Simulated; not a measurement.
# ScHg, r2SCAN: a self-consistent calculation at fixed positions

Program: an electronic-structure code (development build), plane waves with its own PAW datasets. The cell is a known structure type with other elements put in, at an estimated volume. It was generated, and needn't be a real material.

## Input

Lengths are in Å, energies in eV and positions fractional. Keys for the starting density, mixing and convergence are left out.

```yaml
crystal:
  lattice:
    - [3.512548, 0.0, 0.0]
    - [0.0, 3.512548, 0.0]
    - [0.0, 0.0, 3.512548]
  atoms:
    - { symbol: Sc, position: [0.5, 0.5, 0.5] }
    - { symbol: Hg, position: [0.0, 0.0, 0.0] }
kpoints:
  mp_grid: { grid: [5, 5, 5], shift: [0.5, 0.5, 0.5] }
magnetization:
  spin_polarized: false
scf:
  occupations: { method: fermi_dirac, width: 0.0374 }
  lower_state_search: "off"
hamiltonian:
  pseudopotentials: { kind: paw }
  xc: r2scan
basis:
  ecutwfc: 500
```

## Result

- Free energy: -15969.4365 eV per cell, -7984.7182 eV per atom (its zero depends on the PAW datasets)
- Energy extrapolated to zero smearing: -15969.4315 eV per cell
- Valence electrons: 31
- k-points at the start of the run: 10
- Spin: not polarised

Electrons near each atom are the smooth valence density's integral over a sphere (radii in Å: Sc 1.40, Hg 1.40). The spheres may overlap, only waves up to 11 Å⁻¹ are summed, and the values aren't ionic charges.

| Atom | Electrons |
|---|---|
| Sc 1 | 9.38 |
| Hg 2 | 18.75 |

Long-wave Fourier components of the smooth valence density, as its integral over the cell times exp(-iG·r), in electrons:

| h k l | d, Å | Re | Im |
|---|---|---|---|
| 0 0 1 | 3.513 | 7.04 | 0.00 |
| 0 1 0 | 3.513 | 7.04 | 0.00 |
| 1 0 0 | 3.513 | 7.04 | 0.00 |
| 0 1 1 | 2.484 | 15.6 | 0.00 |
| 0 1 -1 | 2.484 | 15.6 | 0.00 |
| 1 0 1 | 2.484 | 15.6 | 0.00 |
| 1 0 -1 | 2.484 | 15.6 | 0.00 |
| 1 1 0 | 2.484 | 15.6 | 0.00 |
| 1 -1 0 | 2.484 | 15.6 | 0.00 |
| 1 1 1 | 2.028 | 3.62 | 0.00 |
| 1 1 -1 | 2.028 | 3.62 | 0.00 |
| 1 -1 1 | 2.028 | 3.62 | 0.00 |
| 1 -1 -1 | 2.028 | 3.62 | 0.00 |
| 0 0 2 | 1.756 | 9.44 | 0.00 |

This state isn't known to be the ground state.
